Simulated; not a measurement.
# Hg2Na6S4, r2SCAN: a self-consistent calculation at fixed positions

Program: an electronic-structure code (development build), plane waves with its own PAW datasets. The cell is a known structure type with other elements put in, at an estimated volume, with no exact symmetry. It was generated, and needn't be a real material.

## Input

Lengths are in Å, energies in eV and positions fractional. Keys for the starting density, mixing and convergence are left out.

```yaml
crystal:
  lattice:
    - [-0.02165882, 0.02110781, 6.95763376]
    - [6.45702707, 0.00699516, -0.0200376]
    - [3.24623964, 6.33878975, -3.46958135]
  atoms:
    - { symbol: Hg, position: [0.005378, 0.006506, 0.995929] }
    - { symbol: Hg, position: [0.505196, 0.02011, 0.993515] }
    - { symbol: Na, position: [0.270732, 0.52021, 0.986545] }
    - { symbol: Na, position: [0.782928, 0.502262, 0.004435] }
    - { symbol: S, position: [0.110069, 0.155061, 0.243247] }
    - { symbol: S, position: [0.849736, 0.83336, 0.746236] }
    - { symbol: S, position: [0.364151, 0.391257, 0.735275] }
    - { symbol: S, position: [0.657236, 0.579472, 0.256927] }
    - { symbol: Na, position: [0.45923, 0.788251, 0.434312] }
    - { symbol: Na, position: [0.982827, 0.238652, 0.508994] }
    - { symbol: Na, position: [0.556134, 0.205466, 0.539383] }
    - { symbol: Na, position: [0.955089, 0.769038, 0.48153] }
kpoints:
  mp_grid: { grid: [3, 3, 3], shift: [0.0, 0.0, 0.0] }
magnetization:
  spin_polarized: false
scf:
  occupations: { method: fermi_dirac, width: 0.0111 }
  lower_state_search: "off"
hamiltonian:
  pseudopotentials: { kind: paw }
  xc: r2scan
basis:
  ecutwfc: 500
```

## Result

- Free energy: -40219.4879 eV per cell, -3351.6240 eV per atom (its zero depends on the PAW datasets)
- Energy extrapolated to zero smearing: -40219.4874 eV per cell
- Valence electrons: 118
- k-points at the start of the run: 14
- Spin: not polarised

Electrons near each atom are the smooth valence density's integral over a sphere (radii in Å: Hg 1.40, Na 1.40, S 1.32). The spheres may overlap, only waves up to 11 Å⁻¹ are summed, and the values aren't ionic charges.

| Atom | Electrons |
|---|---|
| Hg 1 | 18.67 |
| Hg 2 | 18.70 |
| Na 3 | 8.27 |
| Na 4 | 8.43 |
| S 5 | 5.40 |
| S 6 | 5.40 |
| S 7 | 5.43 |
| S 8 | 5.35 |
| Na 9 | 8.27 |
| Na 10 | 8.35 |
| Na 11 | 8.31 |
| Na 12 | 8.30 |

Long-wave Fourier components of the smooth valence density, as its integral over the cell times exp(-iG·r), in electrons:

| h k l | d, Å | Re | Im |
|---|---|---|---|
| 0 0 1 | 6.346 | 19.6 | -0.21 |
| 1 0 0 | 6.117 | 1.78 | 5.08 |
| 1 0 -1 | 6.085 | -0.37 | -3.13 |
| 0 1 1 | 5.760 | 17.2 | -0.81 |
| 0 1 0 | 5.750 | 21.2 | -2.27 |
| 1 -1 -1 | 4.748 | 2.17 | -2.57 |
| 1 1 0 | 4.718 | -0.53 | 0.81 |
| 1 -1 0 | 3.806 | 7.95 | -0.54 |
| 1 -1 -2 | 3.797 | -12.9 | 0.10 |
| 1 1 1 | 3.797 | -19.2 | -0.77 |
| 1 1 -1 | 3.776 | 18.5 | 1.40 |
| 1 0 1 | 3.624 | -0.05 | -4.24 |
| 1 0 -2 | 3.605 | 0.24 | 4.37 |
| 0 1 2 | 3.542 | 8.88 | -1.05 |

This state isn't known to be the ground state.
